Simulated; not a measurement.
# OsGe2Al2, PBEsol: a self-consistent calculation at fixed positions

Program: an electronic-structure code (development build), plane waves with its own PAW datasets. The cell is a known structure type with other elements put in, at an estimated volume. It was generated, and needn't be a real material.

## Input

Lengths are in Å, energies in eV and positions fractional. Keys for the starting density, mixing and convergence are left out.

```yaml
crystal:
  lattice:
    - [2.029097, 3.514499, 0.0]
    - [-2.029097, 3.514499, 0.0]
    - [0.0, 0.0, 6.86465]
  atoms:
    - { symbol: Os, position: [0.0, 0.0, 0.0] }
    - { symbol: Ge, position: [0.33333, 0.33334, 0.2585] }
    - { symbol: Ge, position: [0.66667, 0.66666, 0.7415] }
    - { symbol: Al, position: [0.33333, 0.33334, 0.6323] }
    - { symbol: Al, position: [0.66667, 0.66666, 0.3677] }
kpoints:
  mp_grid: { grid: [5, 5, 3], shift: [0.0, 0.0, 0.0] }
magnetization:
  spin_polarized: false
scf:
  occupations: { method: fermi_dirac }
  lower_state_search: "off"
hamiltonian:
  pseudopotentials: { kind: paw }
  xc: pbesol
basis:
  ecutwfc: 420
```

## Result

- Free energy: -20802.8506 eV per cell, -4160.5701 eV per atom (its zero depends on the PAW datasets)
- Energy extrapolated to zero smearing: -20802.7679 eV per cell
- Valence electrons: 50
- k-points at the start of the run: 12
- Spin: not polarised

Electrons near each atom are the smooth valence density's integral over a sphere (radii in Å: Os 1.40, Ge 1.40, Al 1.40). The spheres may overlap, only waves up to 11 Å⁻¹ are summed, and the values aren't ionic charges.

| Atom | Electrons |
|---|---|
| Os 1 | 14.31 |
| Ge 2 | 13.14 |
| Ge 3 | 13.14 |
| Al 4 | 2.24 |
| Al 5 | 2.24 |

Long-wave Fourier components of the smooth valence density, as its integral over the cell times exp(-iG·r), in electrons:

| h k l | d, Å | Re | Im |
|---|---|---|---|
| 0 0 1 | 6.865 | 9.95 | 0.00 |
| 0 1 0 | 3.514 | -0.92 | 0.00 |
| 1 0 0 | 3.514 | -0.92 | 0.00 |
| 1 1 0 | 3.514 | -0.92 | 0.00 |
| 0 0 2 | 3.432 | -10.5 | 0.00 |
| 0 1 1 | 3.128 | -6.04 | 0.00 |
| 0 1 -1 | 3.128 | 26.8 | 0.00 |
| 1 0 1 | 3.128 | -6.04 | 0.00 |
| 1 0 -1 | 3.128 | 26.8 | 0.00 |
| 1 1 1 | 3.128 | 26.8 | 0.00 |
| 1 1 -1 | 3.128 | -6.04 | 0.00 |
| 0 1 2 | 2.456 | 17.0 | 0.00 |
| 0 1 -2 | 2.456 | 13.9 | 0.00 |
| 1 0 2 | 2.456 | 17.0 | 0.00 |

This state isn't known to be the ground state.
